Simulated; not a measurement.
# Mg3Au3Tb3, PBE: a self-consistent calculation at fixed positions

Program: an electronic-structure code (development build), plane waves with its own PAW datasets. The cell is a known structure type with other elements put in, at an estimated volume. It was generated, and needn't be a real material.

## Input

Lengths are in Å, energies in eV and positions fractional. Keys for the starting density, mixing and convergence are left out.

```yaml
crystal:
  lattice:
    - [3.7498, 6.494843, 0.0]
    - [-3.7498, 6.494843, 0.0]
    - [0.0, 0.0, 4.092502]
  atoms:
    - { symbol: Mg, position: [0.754, 0.246, 0.5] }
    - { symbol: Mg, position: [0.246, 0.0, 0.5] }
    - { symbol: Mg, position: [0.0, 0.754, 0.5] }
    - { symbol: Au, position: [0.0, 0.0, 0.0] }
    - { symbol: Au, position: [0.3333, 0.3334, 0.5] }
    - { symbol: Au, position: [0.6667, 0.6666, 0.5] }
    - { symbol: Tb, position: [0.4125, 0.5875, 0.0] }
    - { symbol: Tb, position: [0.5875, 0.0, 0.0] }
    - { symbol: Tb, position: [0.0, 0.4125, 0.0] }
kpoints:
  mp_grid: { grid: [3, 3, 5], shift: [0.0, 0.0, 0.5] }
magnetization:
  spin_polarized: false
scf:
  occupations: { method: gaussian, width: 0.0596 }
  lower_state_search: "off"
hamiltonian:
  pseudopotentials: { kind: paw }
  xc: pbe
basis:
  ecutwfc: 420
```

## Result

- Free energy: -75040.3072 eV per cell, -8337.8119 eV per atom (its zero depends on the PAW datasets)
- Energy extrapolated to zero smearing: -75040.2419 eV per cell
- Valence electrons: 144
- k-points at the start of the run: 12
- Spin: not polarised

Electrons near each atom are the smooth valence density's integral over a sphere (radii in Å: Mg 1.40, Au 1.40, Tb 1.40). The spheres may overlap, only waves up to 11 Å⁻¹ are summed, and the values aren't ionic charges.

| Atom | Electrons |
|---|---|
| Mg 1 | 9.07 |
| Mg 2 | 9.07 |
| Mg 3 | 9.07 |
| Au 4 | 18.00 |
| Au 5 | 17.95 |
| Au 6 | 17.95 |
| Tb 7 | 16.88 |
| Tb 8 | 16.88 |
| Tb 9 | 16.88 |

Long-wave Fourier components of the smooth valence density, as its integral over the cell times exp(-iG·r), in electrons:

| h k l | d, Å | Re | Im |
|---|---|---|---|
| 0 1 0 | 6.495 | -2.26 | 0.00 |
| 1 0 0 | 6.495 | -2.25 | 0.01 |
| 1 1 0 | 6.495 | -2.25 | 0.01 |
| 0 0 1 | 4.093 | 3.76 | 0.00 |
| 1 2 0 | 3.750 | 17.2 | 10.9 |
| 1 -1 0 | 3.750 | 17.2 | 10.9 |
| 2 1 0 | 3.750 | 17.2 | -10.9 |
| 0 1 1 | 3.462 | 9.31 | 0.00 |
| 0 1 -1 | 3.462 | 9.31 | 0.00 |
| 1 0 1 | 3.462 | 9.28 | 0.00 |
| 1 0 -1 | 3.462 | 9.28 | 0.00 |
| 1 1 1 | 3.462 | 9.28 | 0.00 |
| 1 1 -1 | 3.462 | 9.28 | 0.00 |
| 0 2 0 | 3.247 | 16.2 | 0.00 |

A later search on this cell and these settings reached a state 4.8 meV per atom lower, so the state above isn't the ground state.
